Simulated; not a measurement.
# Cu6S8P2, r2SCAN: a self-consistent calculation at fixed positions

Program: an electronic-structure code (development build), plane waves with its own PAW datasets. The cell matches entry 7706794 of the Crystallography Open Database, at 0.968 times its volume per atom.

## Input

Lengths are in Å, energies in eV and positions fractional. Keys for the starting density, mixing and convergence are left out.

```yaml
crystal:
  lattice:
    - [7.20022648, 0.0, 0.0]
    - [0.0, 6.26563829, 0.0]
    - [0.0, 0.0, 6.01705445]
  atoms:
    - { symbol: Cu, position: [0.5, 0.35265, 0.58397] }
    - { symbol: Cu, position: [0.0, 0.64735, 0.08397] }
    - { symbol: Cu, position: [0.24561, 0.82142, 0.57297] }
    - { symbol: Cu, position: [0.25439, 0.17858, 0.07297] }
    - { symbol: Cu, position: [0.75439, 0.82142, 0.57297] }
    - { symbol: Cu, position: [0.74561, 0.17858, 0.07297] }
    - { symbol: S, position: [0.2332, 0.16833, 0.6968] }
    - { symbol: S, position: [0.2668, 0.83167, 0.1968] }
    - { symbol: S, position: [0.7668, 0.16833, 0.6968] }
    - { symbol: S, position: [0.7332, 0.83167, 0.1968] }
    - { symbol: S, position: [0.0, 0.3177, 0.2447] }
    - { symbol: S, position: [0.5, 0.6823, 0.7447] }
    - { symbol: S, position: [0.0, 0.6281, 0.704] }
    - { symbol: S, position: [0.5, 0.3719, 0.204] }
    - { symbol: P, position: [0.0, 0.3231, 0.5853] }
    - { symbol: P, position: [0.5, 0.6769, 0.0853] }
kpoints:
  mp_grid: { grid: [3, 3, 3], shift: [0.0, 0.5, 0.5] }
magnetization:
  spin_polarized: false
scf:
  occupations: { method: gaussian, width: 0.0511 }
  lower_state_search: "off"
hamiltonian:
  pseudopotentials: { kind: paw }
  xc: r2scan
basis:
  ecutwfc: 500
```

## Result

- Free energy: -48558.1249 eV per cell, -3034.8828 eV per atom (its zero depends on the PAW datasets)
- Energy extrapolated to zero smearing: -48558.1249 eV per cell
- Valence electrons: 172
- k-points at the start of the run: 8
- Spin: not polarised

Electrons near each atom are the smooth valence density's integral over a sphere (radii in Å: Cu 1.40, S 1.32, P 1.39). The spheres may overlap, only waves up to 11 Å⁻¹ are summed, and the values aren't ionic charges.

| Atom | Electrons |
|---|---|
| Cu 1 | 18.70 |
| Cu 2 | 18.70 |
| Cu 3 | 18.82 |
| Cu 4 | 18.82 |
| Cu 5 | 18.82 |
| Cu 6 | 18.82 |
| S 7 | 5.64 |
| S 8 | 5.64 |
| S 9 | 5.64 |
| S 10 | 5.64 |
| S 11 | 5.68 |
| S 12 | 5.68 |
| S 13 | 5.67 |
| S 14 | 5.67 |
| P 15 | 5.57 |
| P 16 | 5.57 |

Long-wave Fourier components of the smooth valence density, as its integral over the cell times exp(-iG·r), in electrons:

| h k l | d, Å | Re | Im |
|---|---|---|---|
| 0 1 0 | 6.266 | 4.78 | 0.00 |
| 1 1 0 | 4.727 | 0.00 | 19.8 |
| 1 -1 0 | 4.727 | 0.00 | -19.8 |
| 1 0 1 | 4.617 | 19.4 | -11.6 |
| 1 0 -1 | 4.617 | 19.4 | 11.6 |
| 0 1 1 | 4.340 | -10.1 | -23.5 |
| 0 1 -1 | 4.340 | 10.1 | -23.5 |
| 1 1 1 | 3.717 | -14.2 | 7.83 |
| 1 1 -1 | 3.717 | -14.2 | -7.83 |
| 1 -1 1 | 3.717 | -14.2 | 7.83 |
| 1 -1 -1 | 3.717 | -14.2 | -7.83 |
| 2 0 0 | 3.600 | -26.6 | 0.00 |
| 0 2 0 | 3.133 | -57.1 | 0.00 |
| 2 1 0 | 3.122 | -56.6 | 0.00 |

This state isn't known to be the ground state.
